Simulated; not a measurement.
# K2Fe4S6, RPBE: a self-consistent calculation at fixed positions

Program: an electronic-structure code (development build), plane waves with its own PAW datasets. The cell is strained, with displaced atoms. It was generated, and needn't be a real material.

## Input

Lengths are in Å, energies in eV and positions fractional. Keys for the starting density, mixing and convergence are left out.

```yaml
crystal:
  lattice:
    - [4.361443, 5.566768, 0.042335]
    - [4.608633, -5.769764, 0.388987]
    - [-0.258869, 0.170856, -5.703211]
  atoms:
    - { symbol: K, position: [0.699082, 0.316614, 0.743884] }
    - { symbol: K, position: [0.343416, 0.634286, 0.215827] }
    - { symbol: Fe, position: [0.867358, 0.841931, 0.002071] }
    - { symbol: Fe, position: [0.158761, 0.130275, 0.520388] }
    - { symbol: Fe, position: [0.148561, 0.149303, 0.993558] }
    - { symbol: Fe, position: [0.848132, 0.830418, 0.527047] }
    - { symbol: S, position: [0.139069, 0.898718, 0.791379] }
    - { symbol: S, position: [0.839002, 0.056346, 0.249619] }
    - { symbol: S, position: [0.621346, 0.884758, 0.70638] }
    - { symbol: S, position: [0.406786, 0.150282, 0.250867] }
    - { symbol: S, position: [0.846582, 0.624828, 0.205114] }
    - { symbol: S, position: [0.176329, 0.391656, 0.773903] }
kpoints:
  mp_grid: { grid: [3, 3, 3], shift: [0.0, 0.5, 0.0] }
magnetization:
  spin_polarized: false
scf:
  occupations: { method: fermi_dirac }
  lower_state_search: "off"
hamiltonian:
  pseudopotentials: { kind: paw }
  xc: rpbe
basis:
  ecutwfc: 420
```

## Result

- Free energy: -26462.7351 eV per cell, -2205.2279 eV per atom (its zero depends on the PAW datasets)
- Energy extrapolated to zero smearing: -26462.5162 eV per cell
- Valence electrons: 118
- k-points at the start of the run: 14
- Spin: not polarised

Electrons near each atom are the smooth valence density's integral over a sphere (radii in Å: K 1.40, Fe 1.40, S 1.32). The spheres may overlap, only waves up to 11 Å⁻¹ are summed, and the values aren't ionic charges.

| Atom | Electrons |
|---|---|
| K 1 | 7.81 |
| K 2 | 7.81 |
| Fe 3 | 16.30 |
| Fe 4 | 15.56 |
| Fe 5 | 15.93 |
| Fe 6 | 16.02 |
| S 7 | 5.54 |
| S 8 | 5.39 |
| S 9 | 5.43 |
| S 10 | 5.24 |
| S 11 | 5.47 |
| S 12 | 5.33 |

Long-wave Fourier components of the smooth valence density, as its integral over the cell times exp(-iG·r), in electrons:

| h k l | d, Å | Re | Im |
|---|---|---|---|
| 0 1 0 | 7.154 | 34.3 | 2.21 |
| 1 0 0 | 6.879 | 31.9 | 0.33 |
| 0 0 1 | 5.677 | 3.56 | 4.64 |
| 1 -1 0 | 5.657 | 52.2 | -4.36 |
| 0 1 -1 | 4.705 | -8.80 | -3.50 |
| 1 1 0 | 4.468 | -12.3 | 3.70 |
| 1 0 -1 | 4.457 | 6.92 | -7.56 |
| 1 0 1 | 4.304 | 0.88 | 1.42 |
| 0 1 1 | 4.228 | 3.85 | 3.74 |
| 1 -1 1 | 4.127 | 3.72 | 1.24 |
| 1 -1 -1 | 3.897 | -2.37 | 0.04 |
| 1 1 -1 | 3.678 | -0.69 | 1.82 |
| 0 2 0 | 3.577 | -17.1 | -2.66 |
| 1 -2 0 | 3.526 | 34.3 | -9.36 |

This state isn't known to be the ground state.
